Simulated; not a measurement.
# CuO2Ca2Br2, a composed functional: a self-consistent calculation at fixed positions

Program: an electronic-structure code (development build), plane waves with its own PAW datasets. The cell matches entry 2002175 of the Crystallography Open Database, at 1.043 times its volume per atom.

## Input

Lengths are in Å, energies in eV and positions fractional. Keys for the starting density, mixing and convergence are left out.

```yaml
crystal:
  lattice:
    - [0.0, 3.930181, 0.0]
    - [3.930181, 0.0, 0.0]
    - [1.96509, 1.96509, -8.754921]
  atoms:
    - { symbol: Cu, position: [0.0, 0.0, 0.0] }
    - { symbol: O, position: [0.5, 0.0, 0.0] }
    - { symbol: O, position: [0.0, 0.5, 0.0] }
    - { symbol: Ca, position: [0.4097, 0.4097, 0.1806] }
    - { symbol: Ca, position: [0.5903, 0.5903, 0.8194] }
    - { symbol: Br, position: [0.1707, 0.1707, 0.6586] }
    - { symbol: Br, position: [0.8293, 0.8293, 0.3414] }
kpoints:
  mp_grid: { grid: [5, 5, 2], shift: [0.5, 0.5, 0.0] }
magnetization:
  spin_polarized: false
scf:
  occupations: { method: fermi_dirac, width: 0.0703 }
  lower_state_search: "off"
hamiltonian:
  pseudopotentials: { kind: paw }
  xc: { exchange: { slater: 0.87, pbe: 0.13 }, correlation: pbe }
basis:
  ecutwfc: 420
```

## Result

- Free energy: -16507.1102 eV per cell, -2358.1586 eV per atom (its zero depends on the PAW datasets)
- Energy extrapolated to zero smearing: -16507.0953 eV per cell
- Valence electrons: 65
- k-points at the start of the run: 18
- Spin: not polarised

Electrons near each atom are the smooth valence density's integral over a sphere (radii in Å: Cu 1.40, O 0.95, Ca 1.40, Br 1.40). The spheres may overlap, only waves up to 11 Å⁻¹ are summed, and the values aren't ionic charges.

| Atom | Electrons |
|---|---|
| Cu 1 | 19.09 |
| O 2 | 5.59 |
| O 3 | 5.59 |
| Ca 4 | 8.44 |
| Ca 5 | 8.44 |
| Br 6 | 6.02 |
| Br 7 | 6.02 |

Long-wave Fourier components of the smooth valence density, as its integral over the cell times exp(-iG·r), in electrons:

| h k l | d, Å | Re | Im |
|---|---|---|---|
| 0 0 1 | 8.755 | 30.8 | 0.00 |
| 0 0 2 | 4.378 | 14.1 | 0.00 |
| 0 1 0 | 3.835 | 8.52 | 0.00 |
| 0 1 1 | 3.835 | 8.52 | 0.00 |
| 1 0 0 | 3.835 | 8.52 | 0.00 |
| 1 0 1 | 3.835 | 8.52 | 0.00 |
| 0 1 2 | 3.260 | 9.85 | 0.00 |
| 0 1 -1 | 3.260 | 9.85 | 0.00 |
| 1 0 2 | 3.260 | 9.85 | 0.00 |
| 1 0 -1 | 3.260 | 9.85 | 0.00 |
| 0 0 3 | 2.918 | 17.6 | 0.00 |
| 1 -1 0 | 2.779 | 20.7 | 0.00 |
| 1 1 1 | 2.779 | 20.7 | 0.00 |
| 1 1 0 | 2.649 | 7.44 | 0.00 |

This state isn't known to be the ground state.
